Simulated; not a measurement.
# Li4Se2, a composed functional: a self-consistent calculation at fixed positions

Program: an electronic-structure code (development build), plane waves with its own PAW datasets. The cell is a known structure type with other elements put in, at an estimated volume, with no exact symmetry. It was generated, and needn't be a real material.

## Input

Lengths are in Å, energies in eV and positions fractional. Keys for the starting density, mixing and convergence are left out.

```yaml
crystal:
  lattice:
    - [-5.76848754, 2.93688102, 2.85627338]
    - [2.88649704, 0.01432662, 2.84645331]
    - [2.85495415, 2.83243128, 0.0458705]
  atoms:
    - { symbol: Li, position: [0.131509, 0.332353, 0.437087] }
    - { symbol: Li, position: [0.639291, 0.956548, 0.870403] }
    - { symbol: Li, position: [0.374455, 0.089858, 0.156137] }
    - { symbol: Li, position: [0.85053, 0.572376, 0.698999] }
    - { symbol: Se, position: [0.013726, 0.031837, 0.97578] }
    - { symbol: Se, position: [0.495234, 0.427792, 0.559768] }
kpoints:
  mp_grid: { grid: [3, 5, 5], shift: [0.0, 0.0, 0.0] }
magnetization:
  spin_polarized: false
scf:
  occupations: { method: tetrahedron }
  lower_state_search: "off"
hamiltonian:
  pseudopotentials: { kind: paw }
  xc:
    exchange: { pbe: { weight: 1.0, kappa: 0.936, mu: 0.2485 } }
    correlation: { pbe: { weight: 1.0, beta: 0.0804 } }
basis:
  ecutwfc: 420
```

## Result

- Free energy: -11792.3018 eV per cell, -1965.3836 eV per atom (its zero depends on the PAW datasets)
- Valence electrons: 44
- k-points at the start of the run: 38
- Spin: not polarised

Electrons near each atom are the smooth valence density's integral over a sphere (radii in Å: Li 1.40, Se 1.40). The spheres may overlap, only waves up to 11 Å⁻¹ are summed, and the values aren't ionic charges.

| Atom | Electrons |
|---|---|
| Li 1 | 3.23 |
| Li 2 | 3.29 |
| Li 3 | 3.10 |
| Li 4 | 3.03 |
| Se 5 | 15.26 |
| Se 6 | 15.30 |

Long-wave Fourier components of the smooth valence density, as its integral over the cell times exp(-iG·r), in electrons:

| h k l | d, Å | Re | Im |
|---|---|---|---|
| 1 0 0 | 6.674 | -0.23 | -1.39 |
| 1 -1 -1 | 3.462 | -0.90 | -0.04 |
| 0 1 0 | 3.414 | 1.79 | -9.04 |
| 0 0 1 | 3.402 | 0.69 | 7.13 |
| 2 0 0 | 3.337 | 22.2 | -1.38 |
| 0 1 1 | 3.317 | 24.3 | 0.15 |
| 1 -1 0 | 3.293 | 21.2 | -3.69 |
| 1 0 -1 | 3.245 | 22.9 | 2.08 |
| 2 -1 -1 | 2.877 | 14.2 | -2.91 |
| 1 0 1 | 2.854 | 13.6 | -1.12 |
| 1 1 0 | 2.837 | 12.8 | 1.31 |
| 1 1 1 | 2.641 | -0.37 | -1.74 |
| 2 -1 0 | 2.640 | 1.89 | 3.55 |
| 2 0 -1 | 2.596 | 0.00 | -5.77 |

This state isn't known to be the ground state.
